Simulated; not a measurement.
# Sn3Li3Pd6, r2SCAN +U: a self-consistent calculation at fixed positions

Program: an electronic-structure code (development build), plane waves with its own PAW datasets. The cell is a slab in vacuum. It was generated, and needn't be a real material.

## Input

Lengths are in Å, energies in eV and positions fractional. Keys for the starting density, mixing and convergence are left out.

```yaml
crystal:
  lattice:
    - [4.459944, 0.0, 0.0]
    - [0.044714, -4.57255, 0.0]
    - [0.0, 0.0, 25.09205051]
  atoms:
    - { symbol: Sn, position: [0.661492, 0.650084, 0.40347517] }
    - { symbol: Sn, position: [0.129327, 0.07616, 0.5279377] }
    - { symbol: Sn, position: [0.602159, 0.654047, 0.6461341] }
    - { symbol: Li, position: [0.224502, 0.137082, 0.40894557] }
    - { symbol: Li, position: [0.601061, 0.681711, 0.53207321] }
    - { symbol: Li, position: [0.117408, 0.159983, 0.6612473] }
    - { symbol: Pd, position: [0.626527, 0.17495, 0.34917699] }
    - { symbol: Pd, position: [0.102019, 0.600684, 0.45891539] }
    - { symbol: Pd, position: [0.562918, 0.064534, 0.59658101] }
    - { symbol: Pd, position: [0.128838, 0.658192, 0.33875271] }
    - { symbol: Pd, position: [0.559782, 0.027188, 0.47709249] }
    - { symbol: Pd, position: [0.092001, 0.587743, 0.58592614] }
kpoints:
  mp_grid: { grid: [4, 4, 1], shift: [0.0, 0.5, 0.0] }
magnetization:
  spin_polarized: false
scf:
  occupations: { method: fermi_dirac, width: 0.1184 }
  lower_state_search: "off"
hamiltonian:
  pseudopotentials: { kind: paw }
  xc: r2scan
  hubbard:
    projectors: all-electron-ortho-atomic
    sites: [{ species: Pd, l: d, u_eff: 1.44 }]
efield:
  axis: 3
  dipole_correction: true
  amplitude: 0.15
basis:
  ecutwfc: 500
```

## Result

- Free energy: -60644.9615 eV per cell, -5053.7468 eV per atom (its zero depends on the PAW datasets)
- Energy extrapolated to zero smearing: -60644.8605 eV per cell
- Valence electrons: 159
- k-points at the start of the run: 8
- Spin: not polarised

Electrons near each atom are the smooth valence density's integral over a sphere (radii in Å: Sn 1.40, Li 1.40, Pd 1.40). The spheres may overlap, only waves up to 11 Å⁻¹ are summed, and the values aren't ionic charges.

| Atom | Electrons |
|---|---|
| Sn 1 | 12.49 |
| Sn 2 | 12.55 |
| Sn 3 | 12.48 |
| Li 4 | 3.16 |
| Li 5 | 3.54 |
| Li 6 | 2.53 |
| Pd 7 | 17.23 |
| Pd 8 | 17.45 |
| Pd 9 | 17.61 |
| Pd 10 | 17.13 |
| Pd 11 | 17.66 |
| Pd 12 | 17.42 |

Eigenvalues of the Hubbard occupation matrices (for one spin):

- Pd 7 4d: 0.93 0.96 0.96 0.97 0.99
- Pd 8 4d: 0.94 0.95 0.96 0.96 0.97
- Pd 9 4d: 0.93 0.94 0.94 0.97 0.97
- Pd 10 4d: 0.94 0.95 0.95 0.97 0.99
- Pd 11 4d: 0.93 0.94 0.96 0.97 0.98
- Pd 12 4d: 0.94 0.94 0.95 0.96 0.97

Long-wave Fourier components of the smooth valence density, as its integral over the cell times exp(-iG·r), in electrons:

| h k l | d, Å | Re | Im |
|---|---|---|---|
| 0 0 1 | 25.092 | -125 | -10.4 |
| 0 0 2 | 12.546 | 49.6 | 7.99 |
| 0 0 3 | 8.364 | 15.4 | 5.76 |
| 0 0 4 | 6.273 | -34.1 | -15.7 |
| 0 0 5 | 5.018 | 13.3 | 8.45 |
| 0 1 0 | 4.573 | 1.16 | 18.5 |
| 0 1 1 | 4.498 | -4.39 | -9.90 |
| 0 1 -1 | 4.498 | -4.34 | -17.9 |
| 1 0 0 | 4.460 | -10.1 | -0.60 |
| 1 0 1 | 4.391 | 6.62 | -1.62 |
| 1 0 -1 | 4.391 | 6.51 | 6.81 |
| 0 1 2 | 4.296 | 9.74 | -3.06 |
| 0 1 -2 | 4.296 | 12.5 | 10.4 |
| 1 0 2 | 4.202 | -1.07 | -4.46 |

This state isn't known to be the ground state.
